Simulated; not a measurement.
# Ga3InO, a composed functional: a self-consistent calculation at fixed positions

Program: an electronic-structure code (development build), plane waves with its own PAW datasets. The cell is a known structure type with other elements put in, at an estimated volume. It was generated, and needn't be a real material.

## Input

Lengths are in Å, energies in eV and positions fractional. Keys for the starting density, mixing and convergence are left out.

```yaml
crystal:
  lattice:
    - [4.450405, 0.0, 0.0]
    - [0.0, 4.450405, 0.0]
    - [0.0, 0.0, 4.450405]
  atoms:
    - { symbol: Ga, position: [0.0, 0.5, 0.5] }
    - { symbol: Ga, position: [0.5, 0.0, 0.5] }
    - { symbol: Ga, position: [0.5, 0.5, 0.0] }
    - { symbol: In, position: [0.0, 0.0, 0.0] }
    - { symbol: O, position: [0.5, 0.5, 0.5] }
kpoints:
  mp_grid: { grid: [4, 4, 4], shift: [0.0, 0.0, 0.0] }
magnetization:
  spin_polarized: false
scf:
  occupations: { method: gaussian, width: 0.0511 }
  lower_state_search: "off"
hamiltonian:
  pseudopotentials: { kind: paw }
  xc: { exchange: { b88: 0.14, rpw86: 0.86 }, correlation: lda }
basis:
  ecutwfc: 420
```

## Result

- Free energy: -17811.3012 eV per cell, -3562.2602 eV per atom (its zero depends on the PAW datasets)
- Energy extrapolated to zero smearing: -17811.2954 eV per cell
- Valence electrons: 58
- k-points at the start of the run: 10
- Spin: not polarised

Electrons near each atom are the smooth valence density's integral over a sphere (radii in Å: Ga 1.40, In 1.40, O 0.95). The spheres may overlap, only waves up to 11 Å⁻¹ are summed, and the values aren't ionic charges.

| Atom | Electrons |
|---|---|
| Ga 1 | 11.98 |
| Ga 2 | 11.98 |
| Ga 3 | 11.98 |
| In 4 | 11.65 |
| O 5 | 5.69 |

Long-wave Fourier components of the smooth valence density, as its integral over the cell times exp(-iG·r), in electrons:

| h k l | d, Å | Re | Im |
|---|---|---|---|
| 0 0 1 | 4.450 | -6.17 | 0.00 |
| 0 1 0 | 4.450 | -6.17 | 0.00 |
| 1 0 0 | 4.450 | -6.17 | 0.00 |
| 0 1 1 | 3.147 | 3.18 | 0.00 |
| 0 1 -1 | 3.147 | 3.18 | 0.00 |
| 1 0 1 | 3.147 | 3.18 | 0.00 |
| 1 0 -1 | 3.147 | 3.18 | 0.00 |
| 1 1 0 | 3.147 | 3.18 | 0.00 |
| 1 -1 0 | 3.147 | 3.18 | 0.00 |
| 1 1 1 | 2.569 | 27.4 | 0.00 |
| 1 1 -1 | 2.569 | 27.4 | 0.00 |
| 1 -1 1 | 2.569 | 27.4 | 0.00 |
| 1 -1 -1 | 2.569 | 27.4 | 0.00 |
| 0 0 2 | 2.225 | 31.6 | 0.00 |

This state isn't known to be the ground state.
